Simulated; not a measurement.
# Cs4Ni4, a composed functional: a self-consistent calculation at fixed positions

Program: an electronic-structure code (development build), plane waves with its own PAW datasets. The cell is a known structure type with other elements put in, at an estimated volume. It was generated, and needn't be a real material.

## Input

Lengths are in Å, energies in eV and positions fractional. Keys for the starting density, mixing and convergence are left out.

```yaml
crystal:
  lattice:
    - [7.917034, 0.0, 0.0]
    - [0.0, 4.562584, 0.0]
    - [0.0, 0.0, 6.101515]
  atoms:
    - { symbol: Cs, position: [0.1798, 0.25, 0.1325] }
    - { symbol: Cs, position: [0.3202, 0.75, 0.6325] }
    - { symbol: Cs, position: [0.6798, 0.25, 0.3675] }
    - { symbol: Cs, position: [0.8202, 0.75, 0.8675] }
    - { symbol: Ni, position: [0.0357, 0.25, 0.6233] }
    - { symbol: Ni, position: [0.4643, 0.75, 0.1233] }
    - { symbol: Ni, position: [0.5357, 0.25, 0.8767] }
    - { symbol: Ni, position: [0.9643, 0.75, 0.3767] }
kpoints:
  mp_grid: { grid: [1, 2, 2], shift: [0, 0, 0] }
magnetization:
  spin_polarized: false
scf:
  occupations: { method: gaussian, width: 0.0107 }
hamiltonian:
  pseudopotentials: { kind: paw }
  xc: { preset: r2scan0, exx: 0.202 }
basis:
  ecutwfc: 500
```

## Result

The hybrid ran on the mesh above. Its free energy and density were then corrected to a 3×4×3 mesh, by adding the change that an r2SCAN run showed between the two meshes.

- Free energy: -46106.5250 eV per cell, -5763.3156 eV per atom (its zero depends on the PAW datasets)
- Valence electrons: 108
- k-points at the start of the run: 4
- Spin: not polarised

Electrons near each atom are the smooth valence density's integral over a sphere (radii in Å: Cs 1.40, Ni 1.38). The spheres may overlap, only waves up to 11 Å⁻¹ are summed, and the values aren't ionic charges.

| Atom | Electrons |
|---|---|
| Cs 1 | 6.74 |
| Cs 2 | 6.74 |
| Cs 3 | 6.74 |
| Cs 4 | 6.74 |
| Ni 5 | 17.36 |
| Ni 6 | 17.36 |
| Ni 7 | 17.36 |
| Ni 8 | 17.36 |

Long-wave Fourier components of the smooth valence density, as its integral over the cell times exp(-iG·r), in electrons:

| h k l | d, Å | Re | Im |
|---|---|---|---|
| 1 0 1 | 4.833 | -38.8 | 0.00 |
| 1 0 -1 | 4.833 | -38.8 | 0.00 |
| 2 0 0 | 3.958 | 43.6 | 0.00 |
| 0 1 1 | 3.654 | 29.6 | 0.00 |
| 0 1 -1 | 3.654 | -29.6 | 0.00 |
| 2 0 1 | 3.321 | 9.11 | 0.00 |
| 2 0 -1 | 3.321 | -9.11 | 0.00 |
| 1 1 1 | 3.318 | 0.45 | 0.00 |
| 1 1 -1 | 3.318 | 0.45 | 0.00 |
| 1 -1 1 | 3.318 | -0.45 | 0.00 |
| 1 -1 -1 | 3.318 | -0.45 | 0.00 |
| 0 0 2 | 3.051 | 0.25 | 0.00 |
| 2 1 0 | 2.990 | -33.0 | 0.00 |
| 2 -1 0 | 2.990 | 33.0 | 0.00 |

This state isn't known to be the ground state.
